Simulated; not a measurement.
# FeF5PRb2K, PBEsol: a self-consistent calculation at fixed positions

Program: an electronic-structure code (development build), plane waves with its own PAW datasets. The cell is a crystal's, with a point defect. It was generated, and needn't be a real material.

## Input

Lengths are in Å, energies in eV and positions fractional. Keys for the starting density, mixing and convergence are left out.

```yaml
crystal:
  lattice:
    - [0.090847, 4.189083, 4.357682]
    - [4.163909, -0.029737, 4.478265]
    - [4.140132, 4.285889, -0.005959]
  atoms:
    - { symbol: Fe, position: [0.00058, 0.002226, 0.001476] }
    - { symbol: F, position: [0.772258, 0.228533, 0.226115] }
    - { symbol: P, position: [0.227329, 0.767531, 0.226488] }
    - { symbol: F, position: [0.226453, 0.773255, 0.778837] }
    - { symbol: F, position: [0.774943, 0.237521, 0.760796] }
    - { symbol: F, position: [0.235253, 0.223898, 0.766085] }
    - { symbol: F, position: [0.777513, 0.768293, 0.232945] }
    - { symbol: Rb, position: [0.253951, 0.24385, 0.249869] }
    - { symbol: Rb, position: [0.744155, 0.752872, 0.751533] }
    - { symbol: K, position: [0.498801, 0.5017, 0.502932] }
kpoints:
  mp_grid: { grid: [4, 4, 4], shift: [0.5, 0.0, 0.0] }
magnetization:
  spin_polarized: false
scf:
  occupations: { method: fermi_dirac }
  lower_state_search: "off"
hamiltonian:
  pseudopotentials: { kind: paw }
  xc: pbesol
total_charge: -2
basis:
  ecutwfc: 420
```

## Result

- Free energy: -17127.6609 eV per cell, -1712.7661 eV per atom (its zero depends on the PAW datasets)
- Energy extrapolated to zero smearing: -17127.5872 eV per cell
- Valence electrons: 85
- k-points at the start of the run: 32
- Spin: not polarised

Electrons near each atom are the smooth valence density's integral over a sphere (radii in Å: Fe 1.40, F 0.96, P 1.39, Rb 1.40, K 1.40). The spheres may overlap, only waves up to 11 Å⁻¹ are summed, and the values aren't ionic charges.

| Atom | Electrons |
|---|---|
| Fe 1 | 17.13 |
| F 2 | 6.77 |
| P 3 | 5.42 |
| F 4 | 6.77 |
| F 5 | 6.75 |
| F 6 | 6.72 |
| F 7 | 6.71 |
| Rb 8 | 7.58 |
| Rb 9 | 7.59 |
| K 10 | 8.39 |

Long-wave Fourier components of the smooth valence density, as its integral over the cell times exp(-iG·r), in electrons:

| h k l | d, Å | Re | Im |
|---|---|---|---|
| 0 1 0 | 4.974 | 11.7 | -2.74 |
| 0 0 1 | 4.941 | 11.4 | 2.65 |
| 1 1 1 | 4.936 | 12.7 | 2.37 |
| 1 0 0 | 4.795 | 11.5 | 2.49 |
| 1 1 0 | 4.418 | 18.4 | -0.68 |
| 1 0 1 | 4.251 | 23.6 | -0.38 |
| 0 1 1 | 4.105 | 18.2 | 0.21 |
| 0 1 -1 | 3.109 | 18.4 | -0.21 |
| 1 2 1 | 3.049 | 11.5 | -0.60 |
| 2 1 1 | 3.019 | 18.3 | 1.08 |
| 1 1 2 | 2.978 | 18.1 | 0.15 |
| 1 0 -1 | 2.967 | 10.8 | 0.03 |
| 1 -1 0 | 2.929 | 17.7 | 0.08 |
| 1 2 0 | 2.675 | 3.45 | -4.15 |

This state isn't known to be the ground state.
